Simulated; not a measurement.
# Cu2Pt4Ga8, PBE: a self-consistent calculation at fixed positions

Program: an electronic-structure code (development build), plane waves with its own PAW datasets. The cell is a known structure type with other elements put in, then strained and with its atoms displaced. It was generated, and needn't be a real material.

## Input

Lengths are in Å, energies in eV and positions fractional. Keys for the starting density, mixing and convergence are left out.

```yaml
crystal:
  lattice:
    - [-0.014149, 4.802192, 4.807936]
    - [4.777486, 0.026828, 4.766959]
    - [4.793223, 4.776951, 0.011092]
  atoms:
    - { symbol: Cu, position: [0.994877, 0.010088, 0.008845] }
    - { symbol: Cu, position: [0.253217, 0.245875, 0.252557] }
    - { symbol: Pt, position: [0.612805, 0.638911, 0.640953] }
    - { symbol: Pt, position: [0.118738, 0.618131, 0.64261] }
    - { symbol: Pt, position: [0.656214, 0.607424, 0.111825] }
    - { symbol: Pt, position: [0.640712, 0.114575, 0.632533] }
    - { symbol: Ga, position: [0.386695, 0.377958, 0.41444] }
    - { symbol: Ga, position: [0.429988, 0.866562, 0.839854] }
    - { symbol: Ga, position: [0.3932, 0.345921, 0.857811] }
    - { symbol: Ga, position: [0.890221, 0.422774, 0.868145] }
    - { symbol: Ga, position: [0.832325, 0.372076, 0.394664] }
    - { symbol: Ga, position: [0.874978, 0.865451, 0.833174] }
    - { symbol: Ga, position: [0.399045, 0.836844, 0.344759] }
    - { symbol: Ga, position: [0.876645, 0.846199, 0.400447] }
kpoints:
  mp_grid: { grid: [3, 4, 3], shift: [0.0, 0.5, 0.0] }
magnetization:
  spin_polarized: false
scf:
  occupations: { method: fermi_dirac, width: 0.0521 }
  lower_state_search: "off"
hamiltonian:
  pseudopotentials: { kind: paw }
  xc: pbe
basis:
  ecutwfc: 420
```

## Result

- Free energy: -93593.8237 eV per cell, -6685.2731 eV per atom (its zero depends on the PAW datasets)
- Energy extrapolated to zero smearing: -93593.7996 eV per cell
- Valence electrons: 214
- k-points at the start of the run: 18
- Spin: not polarised

Electrons near each atom are the smooth valence density's integral over a sphere (radii in Å: Cu 1.40, Pt 1.40, Ga 1.40). The spheres may overlap, only waves up to 11 Å⁻¹ are summed, and the values aren't ionic charges.

| Atom | Electrons |
|---|---|
| Cu 1 | 18.79 |
| Cu 2 | 18.84 |
| Pt 3 | 17.70 |
| Pt 4 | 18.08 |
| Pt 5 | 17.95 |
| Pt 6 | 18.16 |
| Ga 7 | 12.79 |
| Ga 8 | 13.34 |
| Ga 9 | 12.85 |
| Ga 10 | 13.78 |
| Ga 11 | 12.99 |
| Ga 12 | 13.50 |
| Ga 13 | 12.65 |
| Ga 14 | 12.84 |

Long-wave Fourier components of the smooth valence density, as its integral over the cell times exp(-iG·r), in electrons:

| h k l | d, Å | Re | Im |
|---|---|---|---|
| 1 0 0 | 5.554 | -8.06 | 14.5 |
| 1 1 1 | 5.533 | -17.7 | -19.3 |
| 0 0 1 | 5.515 | -8.60 | 14.8 |
| 0 1 0 | 5.491 | -8.89 | 8.41 |
| 0 1 1 | 4.792 | -4.17 | -1.80 |
| 1 1 0 | 4.782 | -7.75 | 0.92 |
| 1 0 1 | 4.776 | -0.73 | -0.37 |
| 2 1 1 | 3.398 | 32.2 | -7.28 |
| 1 0 -1 | 3.396 | 32.4 | 1.09 |
| 1 1 2 | 3.384 | 32.6 | -2.23 |
| 1 -1 0 | 3.382 | 31.2 | -1.60 |
| 1 2 1 | 3.374 | 34.1 | 9.70 |
| 0 1 -1 | 3.361 | 30.9 | -0.34 |
| 2 1 0 | 2.897 | 30.2 | 31.5 |

This state isn't known to be the ground state.
